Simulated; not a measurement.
# B2Lu, a composed functional: a self-consistent calculation at fixed positions

Program: an electronic-structure code (development build), plane waves with its own PAW datasets. The cell is strained, with displaced atoms. It was generated, and needn't be a real material.

## Input

Lengths are in Å, energies in eV and positions fractional. Keys for the starting density, mixing and convergence are left out.

```yaml
crystal:
  lattice:
    - [3.214296, -0.000875, 0.017197]
    - [-1.607906, 2.782327, -0.038245]
    - [0.019645, -0.039106, 3.642668]
  atoms:
    - { symbol: B, position: [0.307513, 0.674286, 0.543596] }
    - { symbol: B, position: [0.679878, 0.326438, 0.499702] }
    - { symbol: Lu, position: [0.010061, 0.981976, 0.963703] }
kpoints:
  mp_grid: { grid: [6, 6, 5], shift: [0.0, 0.0, 0.0] }
magnetization:
  spin_polarized: false
scf:
  occupations: { method: fermi_dirac }
  lower_state_search: "off"
hamiltonian:
  pseudopotentials: { kind: paw }
  xc: { exchange: { slater: 0.23, rpbe: 0.77 }, correlation: lda }
basis:
  ecutwfc: 420
```

## Result

- Free energy: -15068.4509 eV per cell, -5022.8170 eV per atom (its zero depends on the PAW datasets)
- Energy extrapolated to zero smearing: -15068.4357 eV per cell
- Valence electrons: 31
- k-points at the start of the run: 92
- Spin: not polarised

Electrons near each atom are the smooth valence density's integral over a sphere (radii in Å: B 1.15, Lu 1.40). The spheres may overlap, only waves up to 11 Å⁻¹ are summed, and the values aren't ionic charges.

| Atom | Electrons |
|---|---|
| B 1 | 3.23 |
| B 2 | 3.16 |
| Lu 3 | 23.36 |

Long-wave Fourier components of the smooth valence density, as the integral over the cell of the density times exp(-iG·r), in electrons:

| h k l | d, Å | Re | Im |
|---|---|---|---|
| 0 0 1 | 3.642 | 15.0 | 4.87 |
| 1 -1 0 | 2.784 | 14.5 | -2.97 |
| 1 0 0 | 2.783 | 15.4 | -1.09 |
| 0 1 0 | 2.781 | 15.1 | 1.87 |
| 0 1 -1 | 2.234 | 14.8 | -1.46 |
| 1 -1 1 | 2.233 | 14.8 | 0.62 |
| 1 0 -1 | 2.213 | 13.6 | -3.87 |
| 1 0 1 | 2.210 | 14.4 | 2.17 |
| 1 -1 -1 | 2.191 | 13.7 | -5.14 |
| 0 1 1 | 2.188 | 13.4 | 4.47 |
| 0 0 2 | 1.821 | 10.7 | 4.74 |
| 2 -1 0 | 1.607 | 9.44 | -2.23 |
| 1 -2 0 | 1.606 | 9.34 | -2.69 |
| 1 1 0 | 1.606 | 9.66 | 0.48 |

This state isn't known to be the ground state.
